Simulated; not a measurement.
# Hg10Ir4, PBE: a self-consistent calculation at fixed positions

Program: an electronic-structure code (development build), plane waves with its own PAW datasets. The cell is a known structure type with other elements put in, at an estimated volume. It was generated, and needn't be a real material.

## Input

Lengths are in Å, energies in eV and positions fractional. Keys for the starting density, mixing and convergence are left out.

```yaml
crystal:
  lattice:
    - [9.765429, 0.0, 0.0]
    - [0.0, 9.765429, 0.0]
    - [0.0, 0.0, 3.000375]
  atoms:
    - { symbol: Hg, position: [0.063, 0.204, 0.0] }
    - { symbol: Hg, position: [0.796, 0.063, 0.0] }
    - { symbol: Hg, position: [0.937, 0.796, 0.0] }
    - { symbol: Hg, position: [0.204, 0.937, 0.0] }
    - { symbol: Hg, position: [0.563, 0.296, 0.0] }
    - { symbol: Hg, position: [0.296, 0.437, 0.0] }
    - { symbol: Hg, position: [0.437, 0.704, 0.0] }
    - { symbol: Hg, position: [0.704, 0.563, 0.0] }
    - { symbol: Ir, position: [0.18, 0.68, 0.5] }
    - { symbol: Ir, position: [0.32, 0.18, 0.5] }
    - { symbol: Ir, position: [0.82, 0.32, 0.5] }
    - { symbol: Ir, position: [0.68, 0.82, 0.5] }
    - { symbol: Hg, position: [0.0, 0.5, 0.0] }
    - { symbol: Hg, position: [0.5, 0.0, 0.0] }
kpoints:
  mp_grid: { grid: [2, 2, 6], shift: [0.5, 0.5, 0.0] }
magnetization:
  spin_polarized: false
scf:
  occupations: { method: cold, width: 0.1008 }
  lower_state_search: "off"
hamiltonian:
  pseudopotentials: { kind: paw }
  xc: pbe
basis:
  ecutwfc: 420
```

## Result

- Free energy: -185870.8597 eV per cell, -13276.4900 eV per atom (its zero depends on the PAW datasets)
- Energy extrapolated to zero smearing: -185870.8586 eV per cell
- Valence electrons: 268
- k-points at the start of the run: 4
- Spin: not polarised

Electrons near each atom are the smooth valence density's integral over a sphere (radii in Å: Hg 1.40, Ir 1.40). The spheres may overlap, only waves up to 11 Å⁻¹ are summed, and the values aren't ionic charges.

| Atom | Electrons |
|---|---|
| Hg 1 | 18.60 |
| Hg 2 | 18.60 |
| Hg 3 | 18.60 |
| Hg 4 | 18.60 |
| Hg 5 | 18.60 |
| Hg 6 | 18.60 |
| Hg 7 | 18.60 |
| Hg 8 | 18.60 |
| Ir 9 | 15.72 |
| Ir 10 | 15.72 |
| Ir 11 | 15.72 |
| Ir 12 | 15.72 |
| Hg 13 | 18.67 |
| Hg 14 | 18.67 |

Long-wave Fourier components of the smooth valence density, as its integral over the cell times exp(-iG·r), in electrons:

| h k l | d, Å | Re | Im |
|---|---|---|---|
| 1 1 0 | 6.905 | -9.22 | 0.00 |
| 1 -1 0 | 6.905 | -9.22 | 0.00 |
| 0 2 0 | 4.883 | -11.1 | 0.00 |
| 2 0 0 | 4.883 | -11.1 | 0.00 |
| 1 2 0 | 4.367 | -6.85 | 0.00 |
| 1 -2 0 | 4.367 | 6.85 | 0.00 |
| 2 1 0 | 4.367 | 6.85 | 0.00 |
| 2 -1 0 | 4.367 | -6.85 | 0.00 |
| 2 2 0 | 3.453 | -19.3 | 0.00 |
| 2 -2 0 | 3.453 | -19.3 | 0.00 |
| 1 3 0 | 3.088 | -39.3 | 0.00 |
| 1 -3 0 | 3.088 | -39.3 | 0.00 |
| 3 1 0 | 3.088 | -39.3 | 0.00 |
| 3 -1 0 | 3.088 | -39.3 | 0.00 |

This state isn't known to be the ground state.
